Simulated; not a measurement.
# Ga4Ba, a composed functional: a self-consistent calculation at fixed positions

Program: an electronic-structure code (development build), plane waves with its own PAW datasets. The cell matches entry 2311014 of the Crystallography Open Database, at 0.991 times its volume per atom.

## Input

Lengths are in Å, energies in eV and positions fractional. Keys for the starting density, mixing and convergence are left out.

```yaml
crystal:
  lattice:
    - [0.0, 4.545736, 0.0]
    - [4.545736, 0.0, 0.0]
    - [2.272868, 2.272868, -5.388092]
  atoms:
    - { symbol: Ga, position: [0.75, 0.25, 0.5] }
    - { symbol: Ga, position: [0.25, 0.75, 0.5] }
    - { symbol: Ga, position: [0.377, 0.377, 0.246] }
    - { symbol: Ga, position: [0.623, 0.623, 0.754] }
    - { symbol: Ba, position: [0.0, 0.0, 0.0] }
kpoints:
  mp_grid: { grid: [3, 3, 2], shift: [0, 0, 0] }
magnetization:
  spin_polarized: false
scf:
  occupations: { method: fermi_dirac }
hamiltonian:
  pseudopotentials: { kind: paw }
  xc: { exchange: pbe, correlation: pbe, exx: { coeff: 0.075 } }
basis:
  ecutwfc: 420
```

## Result

The hybrid ran on the mesh above. Its free energy and density were then corrected to a 4×4×4 mesh, by adding the change that a PBE run showed between the two meshes.

- Free energy: -21085.5934 eV per cell, -4217.1187 eV per atom (its zero depends on the PAW datasets)
- Valence electrons: 62
- k-points at the start of the run: 8
- Spin: not polarised

Electrons near each atom are the smooth valence density's integral over a sphere (radii in Å: Ga 1.40, Ba 1.40). The spheres may overlap, only waves up to 11 Å⁻¹ are summed, and the values aren't ionic charges.

| Atom | Electrons |
|---|---|
| Ga 1 | 12.00 |
| Ga 2 | 12.00 |
| Ga 3 | 12.06 |
| Ga 4 | 12.06 |
| Ba 5 | 7.33 |

Long-wave Fourier components of the smooth valence density, as its integral over the cell times exp(-iG·r), in electrons:

| h k l | d, Å | Re | Im |
|---|---|---|---|
| 0 0 1 | 5.388 | -15.4 | 0.00 |
| 0 1 0 | 4.188 | -9.71 | 0.00 |
| 0 1 1 | 4.188 | -9.71 | 0.00 |
| 1 0 0 | 4.188 | -9.71 | 0.00 |
| 1 0 1 | 4.188 | -9.71 | 0.00 |
| 1 1 1 | 3.214 | 3.74 | 0.00 |
| 1 -1 0 | 3.214 | 3.74 | 0.00 |
| 0 1 2 | 2.818 | 14.9 | 0.00 |
| 0 1 -1 | 2.818 | 14.9 | 0.00 |
| 1 0 2 | 2.818 | 14.9 | 0.00 |
| 1 0 -1 | 2.818 | 14.9 | 0.00 |
| 1 1 0 | 2.760 | 20.6 | 0.00 |
| 1 1 2 | 2.760 | 20.6 | 0.00 |
| 1 -1 1 | 2.760 | 20.6 | 0.00 |

This state isn't known to be the ground state.
